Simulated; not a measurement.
# Zr2B2, r2SCAN: a self-consistent calculation at fixed positions

Program: an electronic-structure code (development build), plane waves with its own PAW datasets. The cell is strained, with displaced atoms. It was generated, and needn't be a real material.

## Input

Lengths are in Å, energies in eV and positions fractional. Keys for the starting density, mixing and convergence are left out.

```yaml
crystal:
  lattice:
    - [-4.647792, 2.136176, 2.370309]
    - [2.264178, 0.038874, 2.211999]
    - [2.354738, 2.249546, -0.051686]
  atoms:
    - { symbol: Zr, position: [0.991055, 0.035994, 0.999204] }
    - { symbol: Zr, position: [0.488922, 0.503428, 0.513815] }
    - { symbol: B, position: [0.261352, 0.776864, 0.788412] }
    - { symbol: B, position: [0.748072, 0.24309, 0.282208] }
kpoints:
  mp_grid: { grid: [4, 7, 7], shift: [0.0, 0.0, 0.5] }
magnetization:
  spin_polarized: false
scf:
  occupations: { method: gaussian, width: 0.1119 }
  lower_state_search: "off"
hamiltonian:
  pseudopotentials: { kind: paw }
  xc: r2scan
basis:
  ecutwfc: 500
```

## Result

- Free energy: -8702.4903 eV per cell, -2175.6226 eV per atom (its zero depends on the PAW datasets)
- Energy extrapolated to zero smearing: -8702.4853 eV per cell
- Valence electrons: 30
- k-points at the start of the run: 99
- Spin: not polarised

Electrons near each atom are the smooth valence density's integral over a sphere (radii in Å: Zr 1.40, B 1.15). The spheres may overlap, only waves up to 11 Å⁻¹ are summed, and the values aren't ionic charges.

| Atom | Electrons |
|---|---|
| Zr 1 | 10.68 |
| Zr 2 | 10.82 |
| B 3 | 3.28 |
| B 4 | 3.23 |

Long-wave Fourier components of the smooth valence density, as its integral over the cell times exp(-iG·r), in electrons:

| h k l | d, Å | Re | Im |
|---|---|---|---|
| 1 0 0 | 5.245 | -0.21 | -0.13 |
| 1 -1 -1 | 2.765 | -0.37 | 0.47 |
| 0 0 1 | 2.716 | 0.05 | 0.48 |
| 0 1 0 | 2.686 | 0.13 | -1.07 |
| 1 0 -1 | 2.680 | 7.93 | 0.60 |
| 2 0 0 | 2.622 | 7.69 | 1.43 |
| 0 1 1 | 2.603 | 7.64 | -0.97 |
| 1 -1 0 | 2.544 | 7.25 | 1.73 |
| 2 -1 -1 | 2.314 | 9.63 | 2.74 |
| 1 1 0 | 2.263 | 9.47 | -0.65 |
| 1 0 1 | 2.211 | 9.02 | -0.31 |
| 2 0 -1 | 2.154 | 0.16 | -0.40 |
| 1 1 1 | 2.054 | 0.14 | -0.47 |
| 2 -1 0 | 2.028 | -0.17 | 0.56 |

This state isn't known to be the ground state.
